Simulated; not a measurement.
# Cu2O4Ag2, PBE +U: a self-consistent calculation at fixed positions

Program: an electronic-structure code (development build), plane waves with its own PAW datasets. The cell is strained, with displaced atoms. It was generated, and needn't be a real material.

## Input

Lengths are in Å, energies in eV and positions fractional. Keys for the starting density, mixing and convergence are left out.

```yaml
crystal:
  lattice:
    - [1.534809, 2.594999, 0.083117]
    - [-1.486475, 2.567093, 0.132898]
    - [-0.203042, 0.508674, 12.480761]
  atoms:
    - { symbol: Cu, position: [0.86543, 0.05794, 0.994865], spin: 1.0 }
    - { symbol: Cu, position: [0.037248, 0.046338, 0.505214], spin: 1.0 }
    - { symbol: O, position: [0.263541, 0.29407, 0.100014] }
    - { symbol: O, position: [0.567191, 0.749835, 0.584132] }
    - { symbol: O, position: [0.312763, 0.310335, 0.410125] }
    - { symbol: O, position: [0.647215, 0.758572, 0.906427] }
    - { symbol: Ag, position: [0.416902, 0.38134, 0.243622] }
    - { symbol: Ag, position: [0.713365, 0.697344, 0.752885] }
kpoints:
  mp_grid: { grid: [7, 7, 2], shift: [0.5, 0.5, 0.5] }
magnetization:
  spin_polarized: true
scf:
  occupations: { method: fermi_dirac }
hamiltonian:
  pseudopotentials: { kind: paw }
  xc: pbe
  hubbard:
    projectors: all-electron-ortho-atomic
    sites: [{ species: Cu, l: d, u: 6.35, j: 0.63 }]
basis:
  ecutwfc: 420
```

## Result

- Free energy: -30688.7656 eV per cell, -3836.0957 eV per atom (its zero depends on the PAW datasets)
- Energy extrapolated to zero smearing: -30688.6932 eV per cell
- Valence electrons: 100
- k-points at the start of the run: 49
- Spin: collinear
- Total spin moment of the cell: about 3.2 μB

Electrons near each atom are the smooth valence density's integral over a sphere (radii in Å: Cu 1.40, O 0.95, Ag 1.40). The spheres may overlap, only waves up to 11 Å⁻¹ are summed, and the values aren't ionic charges. The spin moments are the program's own, from other spheres that don't overlap.

| Atom | Electrons | Spin moment, μB |
|---|---|---|
| Cu 1 | 18.91 | 0.65 |
| Cu 2 | 19.63 | 0.66 |
| O 3 | 5.56 | 0.42 |
| O 4 | 5.66 | 0.30 |
| O 5 | 5.58 | 0.41 |
| O 6 | 5.66 | 0.33 |
| Ag 7 | 18.20 | 0.08 |
| Ag 8 | 18.20 | 0.04 |

Long-wave Fourier components of the smooth valence density, as the integral over the cell of the density times exp(-iG·r), in electrons:

| h k l | d, Å | Re | Im |
|---|---|---|---|
| 0 0 1 | 12.443 | 0.68 | 0.84 |
| 0 0 2 | 6.222 | 10.2 | -0.73 |
| 0 0 3 | 4.148 | -4.47 | 3.26 |
| 0 0 4 | 3.111 | 42.6 | 1.29 |
| 1 0 0 | 2.628 | 1.82 | 9.51 |
| 0 1 0 | 2.582 | 11.3 | -5.17 |
| 1 0 1 | 2.578 | -25.8 | 19.9 |
| 1 1 0 | 2.574 | 6.01 | 2.53 |
| 1 0 -1 | 2.565 | 20.8 | 8.56 |
| 0 1 1 | 2.564 | -26.1 | 5.72 |
| 1 1 1 | 2.563 | 20.1 | 2.45 |
| 0 1 -1 | 2.493 | 25.1 | -7.80 |
| 0 0 5 | 2.489 | 2.58 | 5.87 |
| 1 1 -1 | 2.480 | -22.7 | 23.5 |

This state isn't known to be the ground state.
